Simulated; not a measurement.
# I5AuB2Sc2, r2SCAN: a self-consistent calculation at fixed positions

Program: an electronic-structure code (development build), plane waves with its own PAW datasets. The cell is a crystal's, with a point defect. It was generated, and needn't be a real material.

## Input

Lengths are in Å, energies in eV and positions fractional. Keys for the starting density, mixing and convergence are left out.

```yaml
crystal:
  lattice:
    - [6.856045, 0.019977, 0.026293]
    - [-3.410722, 5.881626, 0.00598]
    - [-3.394084, 1.977547, 7.293701]
  atoms:
    - { symbol: I, position: [0.946112, 0.748308, 0.780825] }
    - { symbol: I, position: [0.240315, 0.431631, 0.748603] }
    - { symbol: I, position: [0.555541, 0.020446, 0.78838] }
    - { symbol: I, position: [0.052299, 0.254391, 0.252192] }
    - { symbol: I, position: [0.70845, 0.508367, 0.215782] }
    - { symbol: Au, position: [0.457732, 0.969156, 0.260324] }
    - { symbol: B, position: [0.209205, 0.707139, 0.729634] }
    - { symbol: B, position: [0.763957, 0.235682, 0.271301] }
    - { symbol: Sc, position: [0.992209, 0.989235, 0.991577] }
    - { symbol: Sc, position: [0.504668, 0.540375, 0.465811] }
kpoints:
  mp_grid: { grid: [3, 3, 3], shift: [0.5, 0.5, 0.5] }
magnetization:
  spin_polarized: false
scf:
  occupations: { method: fermi_dirac, width: 0.0943 }
  lower_state_search: "off"
hamiltonian:
  pseudopotentials: { kind: paw }
  xc: r2scan
basis:
  ecutwfc: 500
```

## Result

- Free energy: -55393.1044 eV per cell, -5539.3104 eV per atom (its zero depends on the PAW datasets)
- Energy extrapolated to zero smearing: -55392.9863 eV per cell
- Valence electrons: 132
- k-points at the start of the run: 14
- Spin: not polarised

Electrons near each atom are the smooth valence density's integral over a sphere (radii in Å: I 1.40, Au 1.40, B 1.15, Sc 1.40). The spheres may overlap, only waves up to 11 Å⁻¹ are summed, and the values aren't ionic charges.

| Atom | Electrons |
|---|---|
| I 1 | 15.22 |
| I 2 | 15.35 |
| I 3 | 15.15 |
| I 4 | 15.29 |
| I 5 | 15.36 |
| Au 6 | 17.98 |
| B 7 | 3.00 |
| B 8 | 3.49 |
| Sc 9 | 9.50 |
| Sc 10 | 9.34 |

Long-wave Fourier components of the smooth valence density, as its integral over the cell times exp(-iG·r), in electrons:

| h k l | d, Å | Re | Im |
|---|---|---|---|
| 0 0 1 | 7.300 | 7.91 | -4.11 |
| 1 0 0 | 5.748 | -4.27 | 0.97 |
| 1 -1 -1 | 5.702 | 3.64 | -9.84 |
| 0 1 0 | 5.680 | 2.63 | -0.93 |
| 1 -1 0 | 5.209 | 0.69 | 3.98 |
| 0 1 1 | 5.202 | -3.93 | 1.23 |
| 1 0 -1 | 5.200 | 2.87 | -3.98 |
| 1 0 1 | 4.046 | 26.3 | 13.5 |
| 1 -1 -2 | 4.010 | 30.2 | 1.32 |
| 0 1 -1 | 3.998 | 31.8 | 0.52 |
| 0 0 2 | 3.650 | -57.8 | 10.8 |
| 0 1 2 | 3.526 | -4.02 | 15.8 |
| 1 -1 1 | 3.525 | -2.02 | -3.48 |
| 1 0 -2 | 3.509 | 2.91 | 5.30 |

This state isn't known to be the ground state.
